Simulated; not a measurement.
# Si2Se2Hf2, PBEsol with spin-orbit coupling: a self-consistent calculation at fixed positions

Program: an electronic-structure code (development build), plane waves with its own PAW datasets. The cell is a known structure type with other elements put in, at an estimated volume. It was generated, and needn't be a real material.

## Input

Lengths are in Å, energies in eV and positions fractional. Keys for the starting density, mixing and convergence are left out.

```yaml
crystal:
  lattice:
    - [3.676959, 0.0, 0.0]
    - [0.0, 3.676959, 0.0]
    - [0.0, 0.0, 8.356724]
  atoms:
    - { symbol: Si, position: [0.0, 0.0, 0.0] }
    - { symbol: Si, position: [0.5, 0.5, 0.0] }
    - { symbol: Se, position: [0.0, 0.5, 0.615] }
    - { symbol: Se, position: [0.5, 0.0, 0.385] }
    - { symbol: Hf, position: [0.0, 0.5, 0.269] }
    - { symbol: Hf, position: [0.5, 0.0, 0.731] }
kpoints:
  mp_grid: { grid: [5, 5, 2], shift: [0.5, 0.5, 0.0] }
magnetization:
  noncollinear: true
  spin_orbit: true
scf:
  occupations: { method: gaussian, width: 0.0112 }
hamiltonian:
  pseudopotentials: { kind: paw_fr }
  xc: pbesol
basis:
  ecutwfc: 420
```

## Result

- Free energy: -43330.2355 eV per cell, -7221.7059 eV per atom (its zero depends on the PAW datasets)
- Energy extrapolated to zero smearing: -43330.2355 eV per cell
- Valence electrons: 92
- k-points at the start of the run: 12
- Spin: spinor wavefunctions, with every site's spin moment under 0.01 μB

Electrons near each atom are the smooth valence density's integral over a sphere (radii in Å: Si 1.40, Se 1.40, Hf 1.40). The spheres may overlap, only waves up to 11 Å⁻¹ are summed, and the values aren't ionic charges.

| Atom | Electrons |
|---|---|
| Si 1 | 3.40 |
| Si 2 | 3.40 |
| Se 3 | 15.21 |
| Se 4 | 15.21 |
| Hf 5 | 23.92 |
| Hf 6 | 23.92 |

Long-wave Fourier components of the smooth valence density, as its integral over the cell times exp(-iG·r), in electrons:

| h k l | d, Å | Re | Im |
|---|---|---|---|
| 0 0 1 | 8.357 | -21.6 | 0.00 |
| 0 0 2 | 4.178 | -32.7 | 0.00 |
| 0 1 1 | 3.366 | 0.00 | 21.5 |
| 0 1 -1 | 3.366 | 0.00 | -21.5 |
| 1 0 1 | 3.366 | 0.00 | -21.5 |
| 1 0 -1 | 3.366 | 0.00 | 21.5 |
| 0 0 3 | 2.786 | 24.6 | 0.00 |
| 0 1 2 | 2.760 | 0.00 | 12.7 |
| 0 1 -2 | 2.760 | 0.00 | -12.7 |
| 1 0 2 | 2.760 | 0.00 | -12.7 |
| 1 0 -2 | 2.760 | 0.00 | 12.7 |
| 1 1 0 | 2.600 | -49.7 | 0.00 |
| 1 -1 0 | 2.600 | -49.7 | 0.00 |
| 1 1 1 | 2.483 | 18.8 | 0.00 |

This state isn't known to be the ground state.
